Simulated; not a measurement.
# Er2Cr2O8, PBE: a self-consistent calculation at fixed positions

Program: an electronic-structure code (development build), plane waves with its own PAW datasets. The cell is disordered. It was generated, and needn't be a real material.

## Input

Lengths are in Å, energies in eV and positions fractional. Keys for the starting density, mixing and convergence are left out.

```yaml
crystal:
  lattice:
    - [5.372588, 0.229758, 1.227785]
    - [-0.394235, 5.4634, -0.29567]
    - [-0.48878, -0.768593, 5.528381]
  atoms:
    - { symbol: Er, position: [0.750241, 0.871323, 0.97999] }
    - { symbol: Er, position: [0.036435, 0.154579, 0.460355] }
    - { symbol: Cr, position: [0.278908, 0.000696, 0.862774] }
    - { symbol: Cr, position: [0.985842, 0.397422, 0.014845] }
    - { symbol: O, position: [0.394856, 0.834955, 0.331058] }
    - { symbol: O, position: [0.599259, 0.946859, 0.557966] }
    - { symbol: O, position: [0.585068, 0.618604, 0.429664] }
    - { symbol: O, position: [0.10395, 0.670215, 0.343386] }
    - { symbol: O, position: [0.44724, 0.493057, 0.92] }
    - { symbol: O, position: [0.598252, 0.284038, 0.665471] }
    - { symbol: O, position: [0.328422, 0.432821, 0.21668] }
    - { symbol: O, position: [0.506027, 0.204694, 0.312508] }
kpoints:
  mp_grid: { grid: [4, 4, 4], shift: [0.5, 0.5, 0.0] }
magnetization:
  spin_polarized: false
scf:
  occupations: { method: fermi_dirac }
  lower_state_search: "off"
hamiltonian:
  pseudopotentials: { kind: paw }
  xc: pbe
basis:
  ecutwfc: 420
```

## Result

- Free energy: -35438.7151 eV per cell, -2953.2263 eV per atom (its zero depends on the PAW datasets)
- Energy extrapolated to zero smearing: -35438.0212 eV per cell
- Valence electrons: 120
- k-points at the start of the run: 32
- Spin: not polarised

Electrons near each atom are the smooth valence density's integral over a sphere (radii in Å: Er 1.40, Cr 1.40, O 0.95). The spheres may overlap, only waves up to 11 Å⁻¹ are summed, and the values aren't ionic charges.

| Atom | Electrons |
|---|---|
| Er 1 | 19.95 |
| Er 2 | 19.90 |
| Cr 3 | 12.86 |
| Cr 4 | 12.92 |
| O 5 | 5.36 |
| O 6 | 5.44 |
| O 7 | 5.29 |
| O 8 | 5.40 |
| O 9 | 5.35 |
| O 10 | 5.35 |
| O 11 | 5.36 |
| O 12 | 5.36 |

Long-wave Fourier components of the smooth valence density, as its integral over the cell times exp(-iG·r), in electrons:

| h k l | d, Å | Re | Im |
|---|---|---|---|
| 1 0 0 | 5.469 | 1.66 | -0.17 |
| 0 0 1 | 5.465 | 5.75 | -6.87 |
| 0 1 0 | 5.392 | 17.3 | -7.40 |
| 0 1 -1 | 4.239 | -6.11 | 2.76 |
| 1 0 1 | 4.130 | -5.44 | 3.90 |
| 1 -1 0 | 3.873 | 11.6 | 17.9 |
| 1 1 0 | 3.807 | -10.3 | -10.2 |
| 1 0 -1 | 3.647 | 6.00 | 13.0 |
| 1 -1 1 | 3.543 | 9.48 | 1.87 |
| 0 1 1 | 3.534 | -4.41 | 23.3 |
| 1 1 -1 | 3.186 | -24.1 | 13.6 |
| 1 1 1 | 3.065 | -15.1 | 11.6 |
| 1 -1 -1 | 2.879 | -9.17 | 0.04 |
| 2 0 0 | 2.735 | 11.0 | -7.29 |

This state isn't known to be the ground state.
